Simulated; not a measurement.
# Ag2N2Rb, PBE: a self-consistent calculation at fixed positions

Program: an electronic-structure code (development build), plane waves with its own PAW datasets. The cell is a known structure type with other elements put in, at an estimated volume. It was generated, and needn't be a real material.

## Input

Lengths are in Å, energies in eV and positions fractional. Keys for the starting density, mixing and convergence are left out.

```yaml
crystal:
  lattice:
    - [3.316482, 0.0, 0.0]
    - [-1.658241, 2.872161, 0.0]
    - [-1.658241, 0.957387, 9.137046]
  atoms:
    - { symbol: Ag, position: [0.2137, 0.7863, 0.6411] }
    - { symbol: Ag, position: [0.7863, 0.2137, 0.3589] }
    - { symbol: "N", position: [0.3762, 0.6238, 0.1286] }
    - { symbol: "N", position: [0.6238, 0.3762, 0.8714] }
    - { symbol: Rb, position: [0.0, 0.0, 0.0] }
kpoints:
  mp_grid: { grid: [6, 6, 2], shift: [0.5, 0.5, 0.5] }
magnetization:
  spin_polarized: false
scf:
  occupations: { method: fermi_dirac }
  lower_state_search: "off"
hamiltonian:
  pseudopotentials: { kind: paw }
  xc: pbe
basis:
  ecutwfc: 420
```

## Result

- Free energy: -19204.7719 eV per cell, -3840.9544 eV per atom (its zero depends on the PAW datasets)
- Energy extrapolated to zero smearing: -19204.7120 eV per cell
- Valence electrons: 57
- k-points at the start of the run: 21
- Spin: not polarised

Electrons near each atom are the smooth valence density's integral over a sphere (radii in Å: Ag 1.40, N 1.02, Rb 1.40). The spheres may overlap, only waves up to 11 Å⁻¹ are summed, and the values aren't ionic charges.

| Atom | Electrons |
|---|---|
| Ag 1 | 17.76 |
| Ag 2 | 17.76 |
| N 3 | 4.48 |
| N 4 | 4.48 |
| Rb 5 | 8.03 |

Long-wave Fourier components of the smooth valence density, as its integral over the cell times exp(-iG·r), in electrons:

| h k l | d, Å | Re | Im |
|---|---|---|---|
| 0 0 1 | 9.137 | -8.04 | 0.00 |
| 0 0 2 | 4.569 | -0.45 | 0.00 |
| 0 0 3 | 3.046 | 21.6 | 0.00 |
| 0 1 0 | 2.857 | 4.79 | 0.00 |
| 1 0 0 | 2.857 | 4.79 | 0.00 |
| 1 -1 -1 | 2.857 | 4.78 | 0.00 |
| 0 1 1 | 2.811 | -17.7 | 0.00 |
| 1 0 -1 | 2.811 | -17.7 | 0.00 |
| 1 -1 0 | 2.811 | -17.7 | 0.00 |
| 0 1 -1 | 2.649 | 11.5 | 0.00 |
| 1 0 1 | 2.649 | 11.5 | 0.00 |
| 1 -1 -2 | 2.649 | 11.5 | 0.00 |
| 0 1 2 | 2.544 | 27.4 | 0.00 |
| 1 0 -2 | 2.544 | 27.4 | 0.00 |

This state isn't known to be the ground state.
